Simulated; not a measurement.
# Se4Bi4, PBE with spin-orbit coupling: a self-consistent calculation at fixed positions

Program: an electronic-structure code (development build), plane waves with its own PAW datasets. The cell is a known structure type with other elements put in, at an estimated volume. It was generated, and needn't be a real material.

## Input

Lengths are in Å, energies in eV and positions fractional. Keys for the starting density, mixing and convergence are left out.

```yaml
crystal:
  lattice:
    - [0.0, 4.087515, 0.0]
    - [6.636906, -2.043757, 0.0]
    - [2.970931, 0.0, -9.214688]
  atoms:
    - { symbol: Se, position: [0.8596, 0.7192, 0.6153] }
    - { symbol: Se, position: [0.1404, 0.2808, 0.3847] }
    - { symbol: Bi, position: [0.1993, 0.3986, 0.7156] }
    - { symbol: Bi, position: [0.8007, 0.6014, 0.2844] }
    - { symbol: Bi, position: [0.825, 0.65, 0.9845] }
    - { symbol: Bi, position: [0.175, 0.35, 0.0155] }
    - { symbol: Se, position: [0.5375, 0.075, 0.7832] }
    - { symbol: Se, position: [0.4625, 0.925, 0.2168] }
kpoints:
  mp_grid: { grid: [5, 3, 2], shift: [0.0, 0.5, 0.5] }
magnetization:
  noncollinear: true
  spin_orbit: true
scf:
  occupations: { method: fermi_dirac }
hamiltonian:
  pseudopotentials: { kind: paw_fr }
  xc: pbe
basis:
  ecutwfc: 420
```

## Result

- Free energy: -71628.9089 eV per cell, -8953.6136 eV per atom (its zero depends on the PAW datasets)
- Energy extrapolated to zero smearing: -71628.7913 eV per cell
- Valence electrons: 124
- k-points at the start of the run: 15
- Spin: spinor wavefunctions, with every site's spin moment under 0.01 μB

Electrons near each atom are the smooth valence density's integral over a sphere (radii in Å: Se 1.40, Bi 1.40). The spheres may overlap, only waves up to 11 Å⁻¹ are summed, and the values aren't ionic charges.

| Atom | Electrons |
|---|---|
| Se 1 | 14.76 |
| Se 2 | 14.76 |
| Bi 3 | 12.77 |
| Bi 4 | 12.77 |
| Bi 5 | 12.96 |
| Bi 6 | 12.96 |
| Se 7 | 14.78 |
| Se 8 | 14.78 |

Long-wave Fourier components of the smooth valence density, as its integral over the cell times exp(-iG·r), in electrons:

| h k l | d, Å | Re | Im |
|---|---|---|---|
| 0 0 1 | 9.215 | 4.97 | 0.00 |
| 0 1 0 | 6.317 | -14.7 | 0.00 |
| 0 1 1 | 6.167 | 5.71 | 0.00 |
| 0 0 2 | 4.607 | -19.5 | 0.00 |
| 0 1 -1 | 4.594 | -5.91 | 0.00 |
| 0 1 2 | 4.425 | 2.98 | 0.00 |
| 1 -1 0 | 3.889 | 6.68 | 0.00 |
| 1 0 0 | 3.889 | 6.68 | 0.00 |
| 1 -1 -1 | 3.711 | -11.3 | 0.00 |
| 1 0 1 | 3.711 | -11.3 | 0.00 |
| 1 0 -1 | 3.468 | -6.66 | 0.00 |
| 1 -1 1 | 3.468 | -6.66 | 0.00 |
| 0 2 1 | 3.316 | 21.9 | 0.00 |
| 0 1 -2 | 3.275 | -36.2 | 0.00 |

This state isn't known to be the ground state.
